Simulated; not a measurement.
# Ir4Mo4, PBE: a self-consistent calculation at fixed positions

Program: an electronic-structure code (development build), plane waves with its own PAW datasets. The cell is a known structure type with other elements put in, at an estimated volume. It was generated, and needn't be a real material.

## Input

Lengths are in Å, energies in eV and positions fractional. Keys for the starting density, mixing and convergence are left out.

```yaml
crystal:
  lattice:
    - [8.05365298, 0.0, 0.0]
    - [0.0, 4.02682649, 0.0]
    - [0.0, 0.0, 3.78233734]
  atoms:
    - { symbol: Ir, position: [0.0, 0.0, 0.0], spin: 1, spin_axis: [0.0, 0.0, 1.0] }
    - { symbol: Ir, position: [0.5, 0.0, 0.0], spin: 1, spin_axis: [0.0, 0.0, 1.0] }
    - { symbol: Mo, position: [0.0, 0.5, 0.5], spin: 2, spin_axis: [0.0, 0.0, 1.0] }
    - { symbol: Mo, position: [0.5, 0.5, 0.5], spin: 2, spin_axis: [0.0, 0.0, 1.0] }
    - { symbol: Mo, position: [0.25, 0.0, 0.5], spin: 2, spin_axis: [0.0, 0.0, 1.0] }
    - { symbol: Mo, position: [0.75, 0.0, 0.5], spin: 2, spin_axis: [0.0, 0.0, 1.0] }
    - { symbol: Ir, position: [0.25, 0.5, 0.0], spin: 1, spin_axis: [0.0, 0.0, 1.0] }
    - { symbol: Ir, position: [0.75, 0.5, 0.0], spin: 1, spin_axis: [0.0, 0.0, 1.0] }
kpoints:
  mp_grid: { grid: [3, 5, 5], shift: [0.0, 0.0, 0.0] }
magnetization:
  noncollinear: true
  spin_orbit: false
scf:
  occupations: { method: fermi_dirac, width: 0.0945 }
hamiltonian:
  pseudopotentials: { kind: paw }
  xc: pbe
basis:
  ecutwfc: 420
```

## Result

- Free energy: -67567.3987 eV per cell, -8445.9248 eV per atom (its zero depends on the PAW datasets)
- Energy extrapolated to zero smearing: -67567.3169 eV per cell
- Valence electrons: 124
- k-points at the start of the run: 18
- Spin: spinor wavefunctions, with every site's spin moment under 0.01 μB

Electrons near each atom are the smooth valence density's integral over a sphere (radii in Å: Ir 1.40, Mo 1.40). The spheres may overlap, only waves up to 11 Å⁻¹ are summed, and the values aren't ionic charges.

| Atom | Electrons |
|---|---|
| Ir 1 | 16.14 |
| Ir 2 | 16.14 |
| Mo 3 | 12.76 |
| Mo 4 | 12.76 |
| Mo 5 | 12.76 |
| Mo 6 | 12.76 |
| Ir 7 | 16.14 |
| Ir 8 | 16.14 |

Long-wave Fourier components of the smooth valence density, as its integral over the cell times exp(-iG·r), in electrons:

| h k l | d, Å | Re | Im |
|---|---|---|---|
| 0 0 1 | 3.782 | 10.1 | 0.00 |
| 2 1 0 | 2.847 | 8.70 | 0.00 |
| 2 -1 0 | 2.847 | 8.70 | 0.00 |
| 2 1 1 | 2.275 | 49.4 | 0.00 |
| 2 1 -1 | 2.275 | 49.4 | 0.00 |
| 2 -1 1 | 2.275 | 49.4 | 0.00 |
| 2 -1 -1 | 2.275 | 49.4 | 0.00 |
| 0 2 0 | 2.013 | 40.2 | 0.00 |
| 4 0 0 | 2.013 | 40.2 | 0.00 |
| 0 0 2 | 1.891 | 35.7 | 0.00 |
| 0 2 1 | 1.777 | 4.24 | 0.00 |
| 0 2 -1 | 1.777 | 4.24 | 0.00 |
| 4 0 1 | 1.777 | 4.24 | 0.00 |
| 4 0 -1 | 1.777 | 4.24 | 0.00 |

This state isn't known to be the ground state.
